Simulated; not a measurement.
# Se4MnS7, PBE: a self-consistent calculation at fixed positions

Program: an electronic-structure code (development build), plane waves with its own PAW datasets. The cell is a known structure type with other elements put in, then strained and with its atoms displaced. It was generated, and needn't be a real material.

## Input

Lengths are in Å, energies in eV and positions fractional. Keys for the starting density, mixing and convergence are left out.

```yaml
crystal:
  lattice:
    - [-0.001507, 3.888682, 0.003081]
    - [6.323321, -1.946792, 0.000341]
    - [2.946667, -0.010021, -11.203168]
  atoms:
    - { symbol: Se, position: [0.136046, 0.205559, 0.074447] }
    - { symbol: Se, position: [0.859049, 0.809204, 0.898746] }
    - { symbol: Se, position: [0.294295, 0.64096, 0.306792] }
    - { symbol: Se, position: [0.637468, 0.380991, 0.669156] }
    - { symbol: Mn, position: [0.080029, 0.991632, 0.511865] }
    - { symbol: S, position: [0.937594, 0.942616, 0.288602] }
    - { symbol: S, position: [0.945924, 0.029616, 0.699489] }
    - { symbol: S, position: [0.343256, 0.504271, 0.882031] }
    - { symbol: S, position: [0.752621, 0.437862, 0.179636] }
    - { symbol: S, position: [0.345555, 0.722007, 0.55923] }
    - { symbol: S, position: [0.676162, 0.272389, 0.450171] }
    - { symbol: S, position: [0.521451, 0.958215, 0.01813] }
kpoints:
  mp_grid: { grid: [5, 3, 2], shift: [0.5, 0.5, 0.5] }
magnetization:
  spin_polarized: false
scf:
  occupations: { method: fermi_dirac }
  lower_state_search: "off"
hamiltonian:
  pseudopotentials: { kind: paw }
  xc: pbe
basis:
  ecutwfc: 420
```

## Result

- Free energy: -32083.1897 eV per cell, -2673.5991 eV per atom (its zero depends on the PAW datasets)
- Energy extrapolated to zero smearing: -32082.9782 eV per cell
- Valence electrons: 121
- k-points at the start of the run: 15
- Spin: not polarised

Electrons near each atom are the smooth valence density's integral over a sphere (radii in Å: Se 1.40, Mn 1.40, S 1.32). The spheres may overlap, only waves up to 11 Å⁻¹ are summed, and the values aren't ionic charges.

| Atom | Electrons |
|---|---|
| Se 1 | 14.67 |
| Se 2 | 14.81 |
| Se 3 | 14.53 |
| Se 4 | 14.55 |
| Mn 5 | 14.32 |
| S 6 | 5.01 |
| S 7 | 5.15 |
| S 8 | 5.07 |
| S 9 | 4.93 |
| S 10 | 5.08 |
| S 11 | 5.00 |
| S 12 | 5.08 |

Long-wave Fourier components of the smooth valence density, as its integral over the cell times exp(-iG·r), in electrons:

| h k l | d, Å | Re | Im |
|---|---|---|---|
| 0 0 1 | 11.204 | -2.76 | 0.57 |
| 0 1 0 | 6.115 | 6.09 | 1.93 |
| 0 1 1 | 6.053 | 2.88 | 1.06 |
| 0 0 2 | 5.602 | 8.87 | -3.74 |
| 0 1 -1 | 4.872 | -1.93 | -2.60 |
| 0 1 2 | 4.780 | -7.58 | -5.16 |
| 0 0 3 | 3.735 | 8.74 | 10.6 |
| 1 -1 0 | 3.706 | 23.0 | -3.63 |
| 1 0 0 | 3.705 | 12.0 | -4.12 |
| 0 1 -2 | 3.690 | 54.1 | -5.01 |
| 0 1 3 | 3.623 | -47.0 | -7.41 |
| 1 -1 -1 | 3.604 | -4.70 | 0.39 |
| 1 0 1 | 3.600 | -15.9 | 0.32 |
| 1 0 -1 | 3.442 | 25.3 | 6.45 |

This state isn't known to be the ground state.
